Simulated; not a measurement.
# Cu2Mo4O8, r2SCAN: a self-consistent calculation at fixed positions

Program: an electronic-structure code (development build), plane waves with its own PAW datasets. The cell is a slab in vacuum. It was generated, and needn't be a real material.

## Input

Lengths are in Å, energies in eV and positions fractional. Keys for the starting density, mixing and convergence are left out.

```yaml
crystal:
  lattice:
    - [5.898103, 0.0, 0.0]
    - [1.067976, -5.803673, 0.0]
    - [0.0, 0.0, 14.326658]
  atoms:
    - { symbol: Cu, position: [0.734997, 0.69769, 0.259223] }
    - { symbol: Cu, position: [0.883362, 0.876162, 0.103725] }
    - { symbol: Mo, position: [0.807726, 0.426312, 0.046875] }
    - { symbol: Mo, position: [0.298579, 0.571799, 0.203116] }
    - { symbol: Mo, position: [0.906862, 0.207095, 0.260955] }
    - { symbol: Mo, position: [0.404907, 0.041807, 0.097225] }
    - { symbol: O, position: [0.7586, 0.15501, 0.128295] }
    - { symbol: O, position: [0.678024, 0.829457, 0.038192] }
    - { symbol: O, position: [0.008932, 0.621596, 0.068864] }
    - { symbol: O, position: [0.102908, 0.941489, 0.167387] }
    - { symbol: O, position: [0.092526, 0.288423, 0.012539] }
    - { symbol: O, position: [0.494982, 0.863022, 0.214604] }
    - { symbol: O, position: [0.70578, 0.492569, 0.201101] }
    - { symbol: O, position: [0.997715, 0.616815, 0.28927] }
kpoints:
  mp_grid: { grid: [3, 3, 1], shift: [0.0, 0.0, 0.0] }
magnetization:
  spin_polarized: false
scf:
  occupations: { method: fermi_dirac }
  lower_state_search: "off"
hamiltonian:
  pseudopotentials: { kind: paw }
  xc: r2scan
basis:
  ecutwfc: 500
```

## Result

- Free energy: -37658.3694 eV per cell, -2689.8835 eV per atom (its zero depends on the PAW datasets)
- Energy extrapolated to zero smearing: -37658.1333 eV per cell
- Valence electrons: 142
- k-points at the start of the run: 5
- Spin: not polarised

Electrons near each atom are the smooth valence density's integral over a sphere (radii in Å: Cu 1.40, Mo 1.40, O 0.95). The spheres may overlap, only waves up to 11 Å⁻¹ are summed, and the values aren't ionic charges.

| Atom | Electrons |
|---|---|
| Cu 1 | 21.95 |
| Cu 2 | 22.20 |
| Mo 3 | 13.20 |
| Mo 4 | 12.17 |
| Mo 5 | 12.34 |
| Mo 6 | 12.41 |
| O 7 | 5.84 |
| O 8 | 5.87 |
| O 9 | 5.92 |
| O 10 | 5.78 |
| O 11 | 5.66 |
| O 12 | 5.79 |
| O 13 | 6.04 |
| O 14 | 5.79 |

Long-wave Fourier components of the smooth valence density, as its integral over the cell times exp(-iG·r), in electrons:

| h k l | d, Å | Re | Im |
|---|---|---|---|
| 0 0 1 | 14.327 | 66.6 | -99.1 |
| 0 0 2 | 7.163 | -24.7 | -60.3 |
| 0 1 0 | 5.804 | -0.14 | 22.9 |
| 1 0 0 | 5.801 | 23.0 | 37.5 |
| 0 1 1 | 5.379 | 31.1 | 5.81 |
| 0 1 -1 | 5.379 | -13.8 | 2.56 |
| 1 0 1 | 5.377 | 37.6 | 1.81 |
| 1 0 -1 | 5.377 | -14.7 | 27.2 |
| 0 0 3 | 4.776 | -8.29 | -2.13 |
| 1 1 0 | 4.534 | -17.0 | -6.78 |
| 0 1 2 | 4.509 | 18.9 | -33.1 |
| 0 1 -2 | 4.509 | 0.33 | -0.61 |
| 1 0 2 | 4.508 | 13.1 | -11.5 |
| 1 0 -2 | 4.508 | -5.36 | -1.35 |

This state isn't known to be the ground state.
